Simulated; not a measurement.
# O2Na2H2, r2SCAN: a self-consistent calculation at fixed positions

Program: an electronic-structure code (development build), plane waves with its own PAW datasets. The cell is strained, with displaced atoms. It was generated, and needn't be a real material.

## Input

Lengths are in Å, energies in eV and positions fractional. Keys for the starting density, mixing and convergence are left out.

```yaml
crystal:
  lattice:
    - [3.419407, 0.002044, 0.000313]
    - [0.00204, 3.397968, 0.022673]
    - [1.370225, 0.038573, 5.811661]
  atoms:
    - { symbol: O, position: [0.929784, 0.269256, 0.208073] }
    - { symbol: O, position: [0.059733, 0.784502, 0.777059] }
    - { symbol: Na, position: [0.522829, 0.247883, 0.8349] }
    - { symbol: Na, position: [0.497468, 0.730831, 0.154827] }
    - { symbol: H, position: [0.656248, 0.25974, 0.402039] }
    - { symbol: H, position: [0.311737, 0.759231, 0.631278] }
kpoints:
  mp_grid: { grid: [5, 5, 3], shift: [0.0, 0.5, 0.5] }
magnetization:
  spin_polarized: false
scf:
  occupations: { method: gaussian, width: 0.0144 }
  lower_state_search: "off"
hamiltonian:
  pseudopotentials: { kind: paw }
  xc: r2scan
basis:
  ecutwfc: 500
```

## Result

- Free energy: -4146.7946 eV per cell, -691.1324 eV per atom (its zero depends on the PAW datasets)
- Energy extrapolated to zero smearing: -4146.7946 eV per cell
- Valence electrons: 32
- k-points at the start of the run: 38
- Spin: not polarised

Electrons near each atom are the smooth valence density's integral over a sphere (radii in Å: O 0.95, Na 1.40, H 0.66). The spheres may overlap, only waves up to 11 Å⁻¹ are summed, and the values aren't ionic charges.

| Atom | Electrons |
|---|---|
| O 1 | 5.55 |
| O 2 | 5.71 |
| Na 3 | 8.37 |
| Na 4 | 8.40 |
| H 5 | 0.57 |
| H 6 | 0.84 |

Long-wave Fourier components of the smooth valence density, as the integral over the cell of the density times exp(-iG·r), in electrons:

| h k l | d, Å | Re | Im |
|---|---|---|---|
| 0 0 1 | 5.811 | 9.89 | 0.51 |
| 0 1 0 | 3.398 | -0.28 | -0.10 |
| 1 0 0 | 3.328 | -5.21 | 1.13 |
| 1 0 1 | 3.225 | -1.66 | 0.75 |
| 0 1 1 | 2.950 | 1.46 | 2.27 |
| 0 1 -1 | 2.917 | -2.26 | -2.23 |
| 0 0 2 | 2.906 | -13.7 | -1.13 |
| 1 0 -1 | 2.639 | -7.78 | 0.49 |
| 1 0 2 | 2.490 | -1.49 | -0.51 |
| 1 -1 0 | 2.380 | -3.59 | -0.68 |
| 1 1 0 | 2.375 | 5.55 | -0.37 |
| 1 1 1 | 2.345 | -14.9 | 0.23 |
| 1 -1 1 | 2.333 | 15.8 | 0.48 |
| 0 1 2 | 2.223 | 8.14 | 1.40 |

This state isn't known to be the ground state.
